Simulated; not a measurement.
# Lu2O6B2, r2SCAN: a self-consistent calculation at fixed positions

Program: an electronic-structure code (development build), plane waves with its own PAW datasets. The cell is a known structure type with other elements put in, at an estimated volume, with no exact symmetry. It was generated, and needn't be a real material.

## Input

Lengths are in Å, energies in eV and positions fractional. Keys for the starting density, mixing and convergence are left out.

```yaml
crystal:
  lattice:
    - [2.35348737, 4.04299773, 0.09281562]
    - [-2.4702758, 4.11042473, 0.00377515]
    - [-2.33345371, 1.45392589, 5.16661274]
  atoms:
    - { symbol: Lu, position: [0.009757, 0.003517, 0.993329] }
    - { symbol: Lu, position: [0.489312, 0.996331, 0.499883] }
    - { symbol: O, position: [0.989649, 0.771102, 0.747746] }
    - { symbol: O, position: [0.240474, 0.220377, 0.754194] }
    - { symbol: O, position: [0.520153, 0.499093, 0.752511] }
    - { symbol: O, position: [0.016776, 0.230274, 0.252317] }
    - { symbol: O, position: [0.758883, 0.754905, 0.261788] }
    - { symbol: O, position: [0.485793, 0.490546, 0.241993] }
    - { symbol: B, position: [0.258606, 0.500906, 0.73404] }
    - { symbol: B, position: [0.733789, 0.511779, 0.244321] }
kpoints:
  mp_grid: { grid: [5, 5, 4], shift: [0.5, 0.5, 0.0] }
magnetization:
  spin_polarized: false
scf:
  occupations: { method: fermi_dirac, width: 0.0425 }
  lower_state_search: "off"
hamiltonian:
  pseudopotentials: { kind: paw }
  xc: r2scan
basis:
  ecutwfc: 500
```

## Result

- Free energy: -33227.1533 eV per cell, -3322.7153 eV per atom (its zero depends on the PAW datasets)
- Energy extrapolated to zero smearing: -33227.1533 eV per cell
- Valence electrons: 92
- k-points at the start of the run: 51
- Spin: not polarised

Electrons near each atom are the smooth valence density's integral over a sphere (radii in Å: Lu 1.40, O 0.95, B 1.15). The spheres may overlap, only waves up to 11 Å⁻¹ are summed, and the values aren't ionic charges.

| Atom | Electrons |
|---|---|
| Lu 1 | 23.26 |
| Lu 2 | 23.17 |
| O 3 | 6.01 |
| O 4 | 6.07 |
| O 5 | 6.13 |
| O 6 | 6.02 |
| O 7 | 6.09 |
| O 8 | 6.14 |
| B 9 | 6.46 |
| B 10 | 6.87 |

Long-wave Fourier components of the smooth valence density, as the integral over the cell of the density times exp(-iG·r), in electrons:

| h k l | d, Å | Re | Im |
|---|---|---|---|
| 0 0 1 | 5.191 | -0.20 | 0.84 |
| 0 1 1 | 4.036 | -0.47 | 0.24 |
| 1 0 0 | 4.006 | 0.43 | -2.53 |
| 1 1 0 | 3.918 | 0.68 | -4.09 |
| 0 1 0 | 3.730 | 27.4 | -0.11 |
| 1 1 1 | 3.647 | 28.3 | 1.18 |
| 1 0 -1 | 3.561 | 26.0 | -1.16 |
| 1 0 1 | 2.887 | 42.6 | 0.57 |
| 0 1 2 | 2.827 | 41.9 | 2.22 |
| 1 1 -1 | 2.781 | 41.4 | -1.10 |
| 0 0 2 | 2.596 | 4.70 | 1.62 |
| 0 1 -1 | 2.527 | -0.08 | -2.41 |
| 1 1 2 | 2.504 | -0.07 | -1.93 |
| 1 0 -2 | 2.428 | 0.06 | -3.46 |

This state isn't known to be the ground state.
